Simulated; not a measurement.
# Hg2S2O6, r2SCAN: a self-consistent calculation at fixed positions

Program: an electronic-structure code (development build), plane waves with its own PAW datasets. The cell is a known structure type with other elements put in, at an estimated volume. It was generated, and needn't be a real material.

## Input

Lengths are in Å, energies in eV and positions fractional. Keys for the starting density, mixing and convergence are left out.

```yaml
crystal:
  lattice:
    - [4.368855, 0.0, 0.0]
    - [0.0, 5.171833, 0.0]
    - [-1.737098, 0.0, 5.963589]
  atoms:
    - { symbol: Hg, position: [0.6458, 0.25, 0.2806] }
    - { symbol: Hg, position: [0.3542, 0.75, 0.7194] }
    - { symbol: S, position: [0.0857, 0.75, 0.1756] }
    - { symbol: S, position: [0.9143, 0.25, 0.8244] }
    - { symbol: O, position: [0.7408, 0.75, 0.1409] }
    - { symbol: O, position: [0.2592, 0.25, 0.8591] }
    - { symbol: O, position: [0.1996, 0.527, 0.3269] }
    - { symbol: O, position: [0.8004, 0.027, 0.6731] }
    - { symbol: O, position: [0.8004, 0.473, 0.6731] }
    - { symbol: O, position: [0.1996, 0.973, 0.3269] }
kpoints:
  mp_grid: { grid: [4, 4, 3], shift: [0.0, 0.0, 0.5] }
magnetization:
  spin_polarized: false
scf:
  occupations: { method: methfessel_paxton, width: 0.0339 }
  lower_state_search: "off"
hamiltonian:
  pseudopotentials: { kind: paw }
  xc: r2scan
basis:
  ecutwfc: 500
```

## Result

- Free energy: -32870.9233 eV per cell, -3287.0923 eV per atom (its zero depends on the PAW datasets)
- Energy extrapolated to zero smearing: -32870.9233 eV per cell
- Valence electrons: 88
- k-points at the start of the run: 21
- Spin: not polarised

Electrons near each atom are the smooth valence density's integral over a sphere (radii in Å: Hg 1.40, S 1.32, O 0.95). The spheres may overlap, only waves up to 11 Å⁻¹ are summed, and the values aren't ionic charges.

| Atom | Electrons |
|---|---|
| Hg 1 | 18.17 |
| Hg 2 | 18.17 |
| S 3 | 8.95 |
| S 4 | 8.95 |
| O 5 | 5.96 |
| O 6 | 5.96 |
| O 7 | 5.93 |
| O 8 | 5.93 |
| O 9 | 5.93 |
| O 10 | 5.93 |

Long-wave Fourier components of the smooth valence density, as its integral over the cell times exp(-iG·r), in electrons:

| h k l | d, Å | Re | Im |
|---|---|---|---|
| 0 0 1 | 5.964 | -5.73 | 0.00 |
| 1 0 0 | 4.194 | -6.63 | 0.00 |
| 1 0 -1 | 3.997 | -7.99 | 0.00 |
| 0 1 1 | 3.907 | -12.2 | 0.00 |
| 0 1 -1 | 3.907 | 12.2 | 0.00 |
| 1 1 0 | 3.258 | 17.5 | 0.00 |
| 1 -1 0 | 3.258 | -17.5 | 0.00 |
| 1 1 -1 | 3.163 | -29.5 | 0.00 |
| 1 -1 -1 | 3.163 | 29.5 | 0.00 |
| 1 0 1 | 3.053 | 11.2 | 0.00 |
| 0 0 2 | 2.982 | -37.3 | 0.00 |
| 1 0 -2 | 2.833 | -4.41 | 0.00 |
| 1 1 1 | 2.629 | 7.60 | 0.00 |
| 1 -1 1 | 2.629 | -7.60 | 0.00 |

This state isn't known to be the ground state.
